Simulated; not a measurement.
# Cd6Lu2, a composed functional: a self-consistent calculation at fixed positions

Program: an electronic-structure code (development build), plane waves with its own PAW datasets. The cell is a slab in vacuum. It was generated, and needn't be a real material.

## Input

Lengths are in Å, energies in eV and positions fractional. Keys for the starting density, mixing and convergence are left out.

```yaml
crystal:
  lattice:
    - [6.373368, 0.0, 0.0]
    - [0.028711, 4.627663, 0.0]
    - [0.0, 0.0, 21.67785759]
  atoms:
    - { symbol: Cd, position: [0.785157, 0.661463, 0.58271555] }
    - { symbol: Cd, position: [0.822439, 0.269841, 0.41199662] }
    - { symbol: Cd, position: [0.060286, 0.207402, 0.52632373] }
    - { symbol: Cd, position: [0.522311, 0.686212, 0.461345] }
    - { symbol: Lu, position: [0.282522, 0.667359, 0.60789483] }
    - { symbol: Lu, position: [0.311935, 0.176429, 0.39210517] }
    - { symbol: Cd, position: [0.066276, 0.730448, 0.45483487] }
    - { symbol: Cd, position: [0.571756, 0.180272, 0.55849379] }
kpoints:
  mp_grid: { grid: [3, 4, 1], shift: [0.5, 0.5, 0.0] }
magnetization:
  spin_polarized: false
scf:
  occupations: { method: methfessel_paxton, width: 0.0943 }
  lower_state_search: "off"
hamiltonian:
  pseudopotentials: { kind: paw }
  xc: { exchange: slater, correlation: lda }
efield:
  axis: 3
  dipole_correction: true
basis:
  ecutwfc: 420
```

## Result

- Free energy: -77689.8111 eV per cell, -9711.2264 eV per atom (its zero depends on the PAW datasets)
- Energy extrapolated to zero smearing: -77689.8082 eV per cell
- Valence electrons: 170
- k-points at the start of the run: 6
- Spin: not polarised

Electrons near each atom are the smooth valence density's integral over a sphere (radii in Å: Cd 1.40, Lu 1.40). The spheres may overlap, only waves up to 11 Å⁻¹ are summed, and the values aren't ionic charges.

| Atom | Electrons |
|---|---|
| Cd 1 | 18.81 |
| Cd 2 | 18.77 |
| Cd 3 | 18.84 |
| Cd 4 | 18.80 |
| Lu 5 | 22.70 |
| Lu 6 | 22.75 |
| Cd 7 | 18.89 |
| Cd 8 | 18.83 |

Long-wave Fourier components of the smooth valence density, as its integral over the cell times exp(-iG·r), in electrons:

| h k l | d, Å | Re | Im |
|---|---|---|---|
| 0 0 1 | 21.678 | -149 | -0.50 |
| 0 0 2 | 10.839 | 94.8 | 0.79 |
| 0 0 3 | 7.226 | -28.8 | -0.86 |
| 1 0 0 | 6.373 | -1.93 | -12.2 |
| 1 0 1 | 6.114 | -2.56 | 4.67 |
| 1 0 -1 | 6.114 | 2.72 | 11.0 |
| 1 0 2 | 5.494 | 9.71 | 7.99 |
| 1 0 -2 | 5.494 | -0.76 | -3.37 |
| 0 0 4 | 5.420 | -25.7 | 0.90 |
| 1 0 3 | 4.780 | -16.9 | -18.3 |
| 1 0 -3 | 4.780 | -1.84 | -4.44 |
| 0 1 0 | 4.628 | -8.97 | -2.23 |
| 0 1 1 | 4.526 | -14.3 | -8.54 |
| 0 1 -1 | 4.526 | 29.3 | 11.3 |

This state isn't known to be the ground state.
